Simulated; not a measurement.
# Si4Cu4Tb3, PBEsol: a self-consistent calculation at fixed positions

Program: an electronic-structure code (development build), plane waves with its own PAW datasets. The cell is strained, with displaced atoms. It was generated, and needn't be a real material.

## Input

Lengths are in Å, energies in eV and positions fractional. Keys for the starting density, mixing and convergence are left out.

```yaml
crystal:
  lattice:
    - [0.021482, -0.175156, 4.140421]
    - [-0.185145, -6.887558, 0.277292]
    - [7.162176, 3.72547, -2.1732]
  atoms:
    - { symbol: Si, position: [0.22437, 0.715671, 0.42976] }
    - { symbol: Si, position: [0.787757, 0.294643, 0.568402] }
    - { symbol: Cu, position: [0.32691, 0.14472, 0.665379] }
    - { symbol: Cu, position: [0.659466, 0.83907, 0.328733] }
    - { symbol: Cu, position: [0.325218, 0.516075, 0.663945] }
    - { symbol: Cu, position: [0.685886, 0.483598, 0.334061] }
    - { symbol: Si, position: [0.486595, 0.828893, 0.991414] }
    - { symbol: Si, position: [0.495942, 0.160326, 0.998481] }
    - { symbol: Tb, position: [0.113701, 0.123009, 0.241431] }
    - { symbol: Tb, position: [0.887426, 0.881853, 0.761176] }
    - { symbol: Tb, position: [0.978952, 0.504433, 0.003164] }
kpoints:
  mp_grid: { grid: [5, 3, 3], shift: [0.0, 0.0, 0.5] }
magnetization:
  spin_polarized: false
scf:
  occupations: { method: fermi_dirac, width: 0.0819 }
  lower_state_search: "off"
hamiltonian:
  pseudopotentials: { kind: paw }
  xc: pbesol
basis:
  ecutwfc: 420
```

## Result

- Free energy: -58342.4233 eV per cell, -5303.8567 eV per atom (its zero depends on the PAW datasets)
- Energy extrapolated to zero smearing: -58341.4480 eV per cell
- Valence electrons: 149
- k-points at the start of the run: 23
- Spin: not polarised

Electrons near each atom are the smooth valence density's integral over a sphere (radii in Å: Si 1.40, Cu 1.40, Tb 1.40). The spheres may overlap, only waves up to 11 Å⁻¹ are summed, and the values aren't ionic charges.

| Atom | Electrons |
|---|---|
| Si 1 | 3.30 |
| Si 2 | 3.26 |
| Cu 3 | 18.51 |
| Cu 4 | 18.54 |
| Cu 5 | 18.63 |
| Cu 6 | 18.61 |
| Si 7 | 3.56 |
| Si 8 | 3.55 |
| Tb 9 | 16.93 |
| Tb 10 | 16.96 |
| Tb 11 | 16.81 |

Long-wave Fourier components of the smooth valence density, as its integral over the cell times exp(-iG·r), in electrons:

| h k l | d, Å | Re | Im |
|---|---|---|---|
| 0 0 1 | 7.072 | -16.2 | -0.62 |
| 0 1 -1 | 6.311 | -4.39 | -1.25 |
| 0 1 0 | 6.045 | -5.83 | 1.24 |
| 0 1 -2 | 3.990 | -1.49 | -0.33 |
| 1 0 0 | 3.979 | 1.90 | 1.31 |
| 1 0 -1 | 3.950 | -4.38 | 2.43 |
| 0 1 1 | 3.790 | 0.26 | 2.19 |
| 1 1 -1 | 3.675 | 36.3 | -1.39 |
| 0 0 2 | 3.536 | -38.7 | -0.64 |
| 0 2 -1 | 3.431 | -0.72 | -2.91 |
| 1 -1 0 | 3.416 | 31.3 | -2.23 |
| 1 1 -2 | 3.285 | -23.1 | 0.37 |
| 1 1 0 | 3.238 | -23.0 | -4.97 |
| 0 2 -2 | 3.156 | 30.6 | 1.95 |

This state isn't known to be the ground state.
